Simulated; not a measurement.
# CuCrS2, r2SCAN50: a self-consistent calculation at fixed positions

Program: an electronic-structure code (development build), plane waves with its own PAW datasets. The cell is strained, with displaced atoms. It was generated, and needn't be a real material.

## Input

Lengths are in Å, energies in eV and positions fractional. Keys for the starting density, mixing and convergence are left out.

```yaml
crystal:
  lattice:
    - [1.754397, 3.032643, 0.001621]
    - [-1.743365, 3.026274, -0.00399]
    - [0.00635, -2.022083, 6.266883]
  atoms:
    - { symbol: Cu, position: [0.173443, 0.095586, 0.435095], spin: 1.0 }
    - { symbol: Cr, position: [0.962488, 0.015578, 0.00458], spin: 3.0 }
    - { symbol: S, position: [0.305137, 0.371383, 0.820715] }
    - { symbol: S, position: [0.737961, 0.788302, 0.176261] }
kpoints:
  mp_grid: { grid: [6, 6, 3], shift: [0, 0, 0] }
magnetization:
  spin_polarized: true
scf:
  occupations: { method: fermi_dirac, width: 0.0351 }
hamiltonian:
  pseudopotentials: { kind: paw }
  xc: r2scan50
basis:
  ecutwfc: 500
```

## Result

- Free energy: -11819.3848 eV per cell, -2954.8462 eV per atom (its zero depends on the PAW datasets)
- Energy extrapolated to zero smearing: -11819.3848 eV per cell
- Valence electrons: 45
- k-points at the start of the run: 56
- Spin: collinear
- Total spin moment of the cell: about 3.0 μB

Electrons near each atom are the smooth valence density's integral over a sphere (radii in Å: Cu 1.40, Cr 1.40, S 1.32). The spheres may overlap, only waves up to 11 Å⁻¹ are summed, and the values aren't ionic charges. The spin moments are the program's own, from other spheres that don't overlap.

| Atom | Electrons | Spin moment, μB |
|---|---|---|
| Cu 1 | 18.31 | 0.01 |
| Cr 2 | 14.07 | 2.52 |
| S 3 | 5.69 | -0.04 |
| S 4 | 5.80 | -0.03 |

Long-wave Fourier components of the smooth valence density, as the integral over the cell of the density times exp(-iG·r), in electrons:

| h k l | d, Å | Re | Im |
|---|---|---|---|
| 0 0 1 | 6.266 | 0.61 | -7.28 |
| 0 0 2 | 3.133 | 16.2 | 10.3 |
| 1 0 0 | 2.996 | 14.8 | -10.7 |
| 1 1 -1 | 2.991 | 16.6 | 14.2 |
| 0 1 0 | 2.985 | 20.2 | -8.55 |
| 1 0 -1 | 2.885 | 2.90 | 17.5 |
| 1 1 0 | 2.883 | 3.73 | -10.4 |
| 0 1 -1 | 2.882 | -2.90 | 14.0 |
| 1 0 1 | 2.552 | 0.53 | 9.87 |
| 1 1 -2 | 2.547 | -0.09 | -8.46 |
| 0 1 1 | 2.540 | -2.61 | 0.18 |
| 0 1 -2 | 2.360 | 8.15 | -12.2 |
| 1 0 -2 | 2.358 | 1.17 | -9.64 |
| 1 1 1 | 2.358 | 2.03 | 14.9 |

This state isn't known to be the ground state. A hybrid can settle in a wrong state on a partly filled d or f shell, so these values are doubtful.
